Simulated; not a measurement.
# PtCl4Rb2, a composed functional: a self-consistent calculation at fixed positions

Program: an electronic-structure code (development build), plane waves with its own PAW datasets. The cell is a known structure type with other elements put in, at an estimated volume. It was generated, and needn't be a real material.

## Input

Lengths are in Å, energies in eV and positions fractional. Keys for the starting density, mixing and convergence are left out.

```yaml
crystal:
  lattice:
    - [7.602332, 0.0, 0.0]
    - [0.0, 7.602332, 0.0]
    - [0.0, 0.0, 4.54463]
  atoms:
    - { symbol: Pt, position: [0.0, 0.0, 0.0] }
    - { symbol: Cl, position: [0.2278, 0.2278, 0.0] }
    - { symbol: Cl, position: [0.7722, 0.2278, 0.0] }
    - { symbol: Cl, position: [0.7722, 0.7722, 0.0] }
    - { symbol: Cl, position: [0.2278, 0.7722, 0.0] }
    - { symbol: Rb, position: [0.0, 0.5, 0.5] }
    - { symbol: Rb, position: [0.5, 0.0, 0.5] }
kpoints:
  mp_grid: { grid: [3, 3, 4], shift: [0.5, 0.5, 0.5] }
magnetization:
  spin_polarized: false
scf:
  occupations: { method: fermi_dirac, width: 0.1171 }
  lower_state_search: "off"
hamiltonian:
  pseudopotentials: { kind: paw }
  xc: { exchange: { rpbe: 0.13, rpw86: 0.87 }, correlation: pbe }
basis:
  ecutwfc: 420
```

## Result

- Free energy: -23576.5546 eV per cell, -3368.0792 eV per atom (its zero depends on the PAW datasets)
- Energy extrapolated to zero smearing: -23576.5531 eV per cell
- Valence electrons: 64
- k-points at the start of the run: 6
- Spin: not polarised

Electrons near each atom are the smooth valence density's integral over a sphere (radii in Å: Pt 1.40, Cl 1.28, Rb 1.40). The spheres may overlap, only waves up to 11 Å⁻¹ are summed, and the values aren't ionic charges.

| Atom | Electrons |
|---|---|
| Pt 1 | 16.73 |
| Cl 2 | 6.18 |
| Cl 3 | 6.18 |
| Cl 4 | 6.18 |
| Cl 5 | 6.18 |
| Rb 6 | 7.42 |
| Rb 7 | 7.42 |

Long-wave Fourier components of the smooth valence density, as its integral over the cell times exp(-iG·r), in electrons:

| h k l | d, Å | Re | Im |
|---|---|---|---|
| 0 1 0 | 7.602 | 20.0 | 0.00 |
| 1 0 0 | 7.602 | 20.0 | 0.00 |
| 1 1 0 | 5.376 | 2.13 | 0.00 |
| 1 -1 0 | 5.376 | 2.13 | 0.00 |
| 0 0 1 | 4.545 | 22.9 | 0.00 |
| 0 1 1 | 3.901 | 15.6 | 0.00 |
| 0 1 -1 | 3.901 | 15.6 | 0.00 |
| 1 0 1 | 3.901 | 15.6 | 0.00 |
| 1 0 -1 | 3.901 | 15.6 | 0.00 |
| 0 2 0 | 3.801 | 5.88 | 0.00 |
| 2 0 0 | 3.801 | 5.88 | 0.00 |
| 1 1 1 | 3.471 | 22.1 | 0.00 |
| 1 1 -1 | 3.471 | 22.1 | 0.00 |
| 1 -1 1 | 3.471 | 22.1 | 0.00 |

This state isn't known to be the ground state.
